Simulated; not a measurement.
# Te4Se2La2, a composed functional: a self-consistent calculation at fixed positions

Program: an electronic-structure code (development build), plane waves with its own PAW datasets. The cell matches entry 1536486 of the Crystallography Open Database, at 0.999 times its volume per atom.

## Input

Lengths are in Å, energies in eV and positions fractional. Keys for the starting density, mixing and convergence are left out.

```yaml
crystal:
  lattice:
    - [2.15352456, 12.7347318, 0.0]
    - [2.15352456, -12.7347318, 0.0]
    - [0.0, 0.0, -4.31904369]
  atoms:
    - { symbol: Te, position: [0.92836, 0.07164, 0.75] }
    - { symbol: Te, position: [0.07164, 0.92836, 0.25] }
    - { symbol: Te, position: [0.57182, 0.42818, 0.75] }
    - { symbol: Te, position: [0.42818, 0.57182, 0.25] }
    - { symbol: Se, position: [0.29663, 0.70337, 0.75] }
    - { symbol: Se, position: [0.70337, 0.29663, 0.25] }
    - { symbol: La, position: [0.17668, 0.82332, 0.75] }
    - { symbol: La, position: [0.82332, 0.17668, 0.25] }
kpoints:
  mp_grid: { grid: [4, 4, 4], shift: [0.0, 0.0, 0.0] }
magnetization:
  spin_polarized: false
scf:
  occupations: { method: fermi_dirac }
  lower_state_search: "off"
hamiltonian:
  pseudopotentials: { kind: paw }
  xc: { exchange: b88, correlation: lyp }
basis:
  ecutwfc: 420
```

## Result

- Free energy: -51496.6297 eV per cell, -6437.0787 eV per atom (its zero depends on the PAW datasets)
- Energy extrapolated to zero smearing: -51496.6250 eV per cell
- Valence electrons: 118
- k-points at the start of the run: 21
- Spin: not polarised

Electrons near each atom are the smooth valence density's integral over a sphere (radii in Å: Te 1.40, Se 1.40, La 1.40). The spheres may overlap, only waves up to 11 Å⁻¹ are summed, and the values aren't ionic charges.

| Atom | Electrons |
|---|---|
| Te 1 | 14.09 |
| Te 2 | 14.09 |
| Te 3 | 14.10 |
| Te 4 | 14.10 |
| Se 5 | 15.14 |
| Se 6 | 15.14 |
| La 7 | 8.16 |
| La 8 | 8.16 |

Long-wave Fourier components of the smooth valence density, as the integral over the cell of the density times exp(-iG·r), in electrons:

| h k l | d, Å | Re | Im |
|---|---|---|---|
| 1 -1 0 | 12.735 | -0.13 | 0.00 |
| 2 -2 0 | 6.367 | -5.96 | 0.00 |
| 0 1 0 | 4.247 | -2.00 | 0.00 |
| 1 0 0 | 4.247 | -2.00 | 0.00 |
| 3 -3 0 | 4.245 | -26.5 | 0.00 |
| 1 -1 1 | 4.090 | -4.66 | 0.00 |
| 1 -1 -1 | 4.090 | 4.66 | 0.00 |
| 1 -2 0 | 3.841 | 8.39 | 0.00 |
| 2 -1 0 | 3.841 | 8.39 | 0.00 |
| 2 -2 1 | 3.574 | 12.4 | 0.00 |
| 2 -2 -1 | 3.574 | -12.4 | 0.00 |
| 2 -3 0 | 3.289 | -16.2 | 0.00 |
| 3 -2 0 | 3.289 | -16.2 | 0.00 |
| 4 -4 0 | 3.184 | -58.1 | 0.00 |

This state isn't known to be the ground state.
